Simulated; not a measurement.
# PrCa15S16, r2SCAN: a self-consistent calculation at fixed positions

Program: an electronic-structure code (development build), plane waves with its own PAW datasets. The cell is a crystal's, with a point defect. It was generated, and needn't be a real material.

## Input

Lengths are in Å, energies in eV and positions fractional. Keys for the starting density, mixing and convergence are left out.

```yaml
crystal:
  lattice:
    - [-5.67356746, 5.67356746, 5.67356746]
    - [5.67356746, -5.67356746, 5.67356746]
    - [5.67356746, 5.67356746, -5.67356746]
  atoms:
    - { symbol: Pr, position: [0.0, 0.0, 0.0], spin: 1.0 }
    - { symbol: Ca, position: [0.0, 0.25, 0.75] }
    - { symbol: Ca, position: [0.0, 0.5, 0.5] }
    - { symbol: Ca, position: [0.0, 0.75, 0.25] }
    - { symbol: Ca, position: [0.25, 0.0, 0.75] }
    - { symbol: Ca, position: [0.25, 0.25, 0.5] }
    - { symbol: Ca, position: [0.25, 0.5, 0.25] }
    - { symbol: Ca, position: [0.25, 0.75, 0.0] }
    - { symbol: Ca, position: [0.5, 0.0, 0.5] }
    - { symbol: Ca, position: [0.5, 0.25, 0.25] }
    - { symbol: Ca, position: [0.5, 0.5, 0.0] }
    - { symbol: Ca, position: [0.5, 0.75, 0.75] }
    - { symbol: Ca, position: [0.75, 0.0, 0.25] }
    - { symbol: Ca, position: [0.75, 0.25, 0.0] }
    - { symbol: Ca, position: [0.75, 0.5, 0.75] }
    - { symbol: Ca, position: [0.75, 0.75, 0.5] }
    - { symbol: S, position: [0.5, 0.5, 0.5] }
    - { symbol: S, position: [0.5, 0.75, 0.25] }
    - { symbol: S, position: [0.5, 0.0, 0.0] }
    - { symbol: S, position: [0.5, 0.25, 0.75] }
    - { symbol: S, position: [0.75, 0.5, 0.25] }
    - { symbol: S, position: [0.750504949, 0.750504949, 0.0] }
    - { symbol: S, position: [0.750504949, 0.0, 0.750504949] }
    - { symbol: S, position: [0.75, 0.25, 0.5] }
    - { symbol: S, position: [0.0, 0.5, 0.0] }
    - { symbol: S, position: [0.0, 0.750504949, 0.750504949] }
    - { symbol: S, position: [0.0, 0.0, 0.5] }
    - { symbol: S, position: [0.0, 0.249495051, 0.249495051] }
    - { symbol: S, position: [0.25, 0.5, 0.75] }
    - { symbol: S, position: [0.25, 0.75, 0.5] }
    - { symbol: S, position: [0.249495051, 0.0, 0.249495051] }
    - { symbol: S, position: [0.249495051, 0.249495051, 0.0] }
kpoints:
  mp_grid: { grid: [3, 3, 3], shift: [0.5, 0.5, 0.5] }
magnetization:
  spin_polarized: true
scf:
  occupations: { method: fermi_dirac }
hamiltonian:
  pseudopotentials: { kind: paw }
  xc: r2scan
basis:
  ecutwfc: 500
total_charge: 2
```

## Result

- Free energy: -48860.0881 eV per cell, -1526.8778 eV per atom (its zero depends on the PAW datasets)
- Energy extrapolated to zero smearing: -48859.9956 eV per cell
- Valence electrons: 257
- k-points at the start of the run: 14 (the crystal's symmetry wasn't imposed)
- Spin: collinear

Electrons near each atom are the smooth valence density's integral over a sphere (radii in Å: Pr 1.40, Ca 1.40, S 1.32). The spheres may overlap, only waves up to 11 Å⁻¹ are summed, and the values aren't ionic charges. The spin moments are the program's own, from other spheres that don't overlap.

| Atom | Electrons | Spin moment, μB |
|---|---|---|
| Pr 1 | 10.29 | 1.77 |
| Ca 2 | 8.43 | 0.00 |
| Ca 3 | 8.42 | 0.00 |
| Ca 4 | 8.43 | 0.00 |
| Ca 5 | 8.43 | 0.00 |
| Ca 6 | 8.43 | 0.00 |
| Ca 7 | 8.43 | 0.00 |
| Ca 8 | 8.43 | 0.00 |
| Ca 9 | 8.42 | 0.00 |
| Ca 10 | 8.43 | 0.00 |
| Ca 11 | 8.42 | 0.00 |
| Ca 12 | 8.43 | 0.00 |
| Ca 13 | 8.43 | 0.00 |
| Ca 14 | 8.43 | 0.00 |
| Ca 15 | 8.43 | 0.00 |
| Ca 16 | 8.43 | 0.00 |
| S 17 | 5.40 | 0.00 |
| S 18 | 5.40 | -0.01 |
| S 19 | 5.40 | 0.00 |
| S 20 | 5.40 | -0.01 |
| S 21 | 5.40 | -0.01 |
| S 22 | 5.41 | -0.04 |
| S 23 | 5.41 | -0.04 |
| S 24 | 5.40 | -0.01 |
| S 25 | 5.40 | 0.00 |
| S 26 | 5.41 | -0.04 |
| S 27 | 5.40 | 0.00 |
| S 28 | 5.41 | -0.04 |
| S 29 | 5.40 | -0.01 |
| S 30 | 5.40 | -0.01 |
| S 31 | 5.41 | -0.04 |
| S 32 | 5.41 | -0.04 |

Long-wave Fourier components of the smooth valence density, as its integral over the cell times exp(-iG·r), in electrons:

| h k l | d, Å | Re | Im |
|---|---|---|---|
| 1 0 0 | 8.024 | 2.25 | 0.00 |
| 0 0 1 | 8.024 | 2.25 | 0.00 |
| 0 1 0 | 8.024 | 2.25 | 0.00 |
| 0 1 -1 | 8.024 | 2.25 | 0.00 |
| 1 0 -1 | 8.024 | 2.25 | 0.00 |
| 1 -1 0 | 8.024 | 2.25 | 0.00 |
| 1 1 -1 | 5.674 | 1.53 | 0.00 |
| 1 -1 1 | 5.674 | 1.53 | 0.00 |
| 1 -1 -1 | 5.674 | 1.53 | 0.00 |
| 1 0 1 | 4.632 | 1.39 | 0.00 |
| 1 1 0 | 4.632 | 1.39 | 0.00 |
| 1 1 -2 | 4.632 | 1.39 | 0.00 |
| 1 -2 1 | 4.632 | 1.39 | 0.00 |
| 2 0 -1 | 4.632 | 1.39 | 0.00 |

This state isn't known to be the ground state. An open f shell has many self-consistent states, and a run often ends in a higher one.
